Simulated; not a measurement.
# Ge6Mn6Sc, r2SCAN: a self-consistent calculation at fixed positions

Program: an electronic-structure code (development build), plane waves with its own PAW datasets. The cell is strained, with displaced atoms. It was generated, and needn't be a real material.

## Input

Lengths are in Å, energies in eV and positions fractional. Keys for the starting density, mixing and convergence are left out.

```yaml
crystal:
  lattice:
    - [5.029515, -0.024009, 0.017591]
    - [-2.53555, 4.406415, -0.011627]
    - [0.027527, -0.005116, 7.977584]
  atoms:
    - { symbol: Ge, position: [0.992309, 0.006625, 0.167892] }
    - { symbol: Ge, position: [0.005629, 0.013827, 0.828252] }
    - { symbol: Mn, position: [0.527446, 0.022549, 0.252751] }
    - { symbol: Mn, position: [0.521171, 0.484002, 0.241578] }
    - { symbol: Mn, position: [0.001393, 0.518356, 0.25429] }
    - { symbol: Mn, position: [0.970092, 0.484934, 0.745253] }
    - { symbol: Mn, position: [0.487824, 0.492844, 0.747191] }
    - { symbol: Mn, position: [0.510523, 0.001544, 0.756098] }
    - { symbol: Sc, position: [0.982415, 0.990478, 0.494518] }
    - { symbol: Ge, position: [0.309043, 0.656431, 0.991111] }
    - { symbol: Ge, position: [0.682452, 0.35899, 0.000115] }
    - { symbol: Ge, position: [0.323811, 0.676707, 0.499336] }
    - { symbol: Ge, position: [0.645317, 0.317898, 0.501935] }
kpoints:
  mp_grid: { grid: [4, 4, 3], shift: [0.5, 0.5, 0.5] }
magnetization:
  spin_polarized: false
scf:
  occupations: { method: fermi_dirac }
  lower_state_search: "off"
hamiltonian:
  pseudopotentials: { kind: paw }
  xc: r2scan
basis:
  ecutwfc: 500
```

## Result

- Free energy: -51380.9602 eV per cell, -3952.3816 eV per atom (its zero depends on the PAW datasets)
- Energy extrapolated to zero smearing: -51380.6507 eV per cell
- Valence electrons: 185
- k-points at the start of the run: 24
- Spin: not polarised

Electrons near each atom are the smooth valence density's integral over a sphere (radii in Å: Ge 1.40, Mn 1.40, Sc 1.40). The spheres may overlap, only waves up to 11 Å⁻¹ are summed, and the values aren't ionic charges.

| Atom | Electrons |
|---|---|
| Ge 1 | 13.21 |
| Ge 2 | 13.19 |
| Mn 3 | 15.07 |
| Mn 4 | 15.11 |
| Mn 5 | 15.12 |
| Mn 6 | 15.16 |
| Mn 7 | 15.10 |
| Mn 8 | 15.12 |
| Sc 9 | 9.62 |
| Ge 10 | 13.30 |
| Ge 11 | 13.47 |
| Ge 12 | 13.38 |
| Ge 13 | 13.51 |

Long-wave Fourier components of the smooth valence density, as its integral over the cell times exp(-iG·r), in electrons:

| h k l | d, Å | Re | Im |
|---|---|---|---|
| 0 0 1 | 7.977 | 2.68 | 0.65 |
| 0 1 0 | 4.394 | -17.3 | -3.97 |
| 1 -1 0 | 4.383 | -18.1 | -3.75 |
| 1 0 0 | 4.347 | -14.8 | 5.56 |
| 0 0 2 | 3.989 | -32.1 | 0.87 |
| 1 -1 1 | 3.852 | 0.81 | 0.22 |
| 0 1 -1 | 3.851 | -0.45 | 0.12 |
| 0 1 1 | 3.847 | 0.30 | -0.92 |
| 1 -1 -1 | 3.831 | 7.98 | 0.53 |
| 1 0 1 | 3.826 | 7.52 | -0.68 |
| 1 0 -1 | 3.809 | 2.13 | 1.05 |
| 1 -1 2 | 2.960 | -4.33 | -1.67 |
| 0 1 -2 | 2.955 | -1.96 | 1.96 |
| 0 1 2 | 2.952 | -4.10 | 6.64 |

This state isn't known to be the ground state.
